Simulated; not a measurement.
# SnTl2As2F6, r2SCAN: a self-consistent calculation at fixed positions

Program: an electronic-structure code (development build), plane waves with its own PAW datasets. The cell is a known structure type with other elements put in, then strained and with its atoms displaced. It was generated, and needn't be a real material.

## Input

Lengths are in Å, energies in eV and positions fractional. Keys for the starting density, mixing and convergence are left out.

```yaml
crystal:
  lattice:
    - [5.801348, 0.067769, -0.094808]
    - [-2.841985, 5.329538, 0.182944]
    - [-0.101678, 0.167848, 6.433945]
  atoms:
    - { symbol: Sn, position: [0.001636, 0.017872, 0.011297] }
    - { symbol: Tl, position: [0.323271, 0.664034, 0.384068] }
    - { symbol: Tl, position: [0.655736, 0.321918, 0.62966] }
    - { symbol: As, position: [0.32407, 0.677061, 0.926022] }
    - { symbol: As, position: [0.68726, 0.336477, 0.081228] }
    - { symbol: F, position: [0.20074, 0.324372, 0.768971] }
    - { symbol: F, position: [0.663095, 0.857691, 0.789509] }
    - { symbol: F, position: [0.1272, 0.804442, 0.769131] }
    - { symbol: F, position: [0.806708, 0.6721, 0.247597] }
    - { symbol: F, position: [0.345193, 0.13157, 0.247574] }
    - { symbol: F, position: [0.858598, 0.228273, 0.222819] }
kpoints:
  mp_grid: { grid: [4, 4, 3], shift: [0.0, 0.0, 0.0] }
magnetization:
  spin_polarized: false
scf:
  occupations: { method: methfessel_paxton, width: 0.2539 }
  lower_state_search: "off"
hamiltonian:
  pseudopotentials: { kind: paw }
  xc: r2scan
basis:
  ecutwfc: 500
```

## Result

- Free energy: -43538.3819 eV per cell, -3958.0347 eV per atom (its zero depends on the PAW datasets)
- Energy extrapolated to zero smearing: -43538.3817 eV per cell
- Valence electrons: 112
- k-points at the start of the run: 26
- Spin: not polarised

Electrons near each atom are the smooth valence density's integral over a sphere (radii in Å: Sn 1.40, Tl 1.40, As 1.40, F 0.96). The spheres may overlap, only waves up to 11 Å⁻¹ are summed, and the values aren't ionic charges.

| Atom | Electrons |
|---|---|
| Sn 1 | 12.05 |
| Tl 2 | 11.15 |
| Tl 3 | 11.15 |
| As 4 | 14.09 |
| As 5 | 14.78 |
| F 6 | 6.71 |
| F 7 | 6.73 |
| F 8 | 6.73 |
| F 9 | 6.69 |
| F 10 | 6.71 |
| F 11 | 6.88 |

Long-wave Fourier components of the smooth valence density, as its integral over the cell times exp(-iG·r), in electrons:

| h k l | d, Å | Re | Im |
|---|---|---|---|
| 0 0 1 | 6.425 | 24.5 | -0.86 |
| 0 1 0 | 5.357 | -5.36 | -1.22 |
| 1 0 0 | 5.151 | -3.81 | -0.05 |
| 1 -1 0 | 5.049 | -9.16 | -0.91 |
| 0 1 1 | 4.224 | -1.09 | 0.53 |
| 1 -1 -1 | 4.077 | 12.9 | 0.98 |
| 1 0 -1 | 4.027 | -1.36 | 2.97 |
| 0 1 -1 | 4.013 | 15.4 | -1.53 |
| 1 0 1 | 4.010 | 17.6 | 0.53 |
| 1 -1 1 | 3.871 | -4.84 | 4.34 |
| 0 0 2 | 3.212 | -11.7 | 1.30 |
| 1 1 0 | 3.074 | 30.0 | -1.49 |
| 1 -2 0 | 3.009 | 31.0 | -0.59 |
| 2 -1 0 | 2.899 | 29.3 | -0.34 |

This state isn't known to be the ground state.
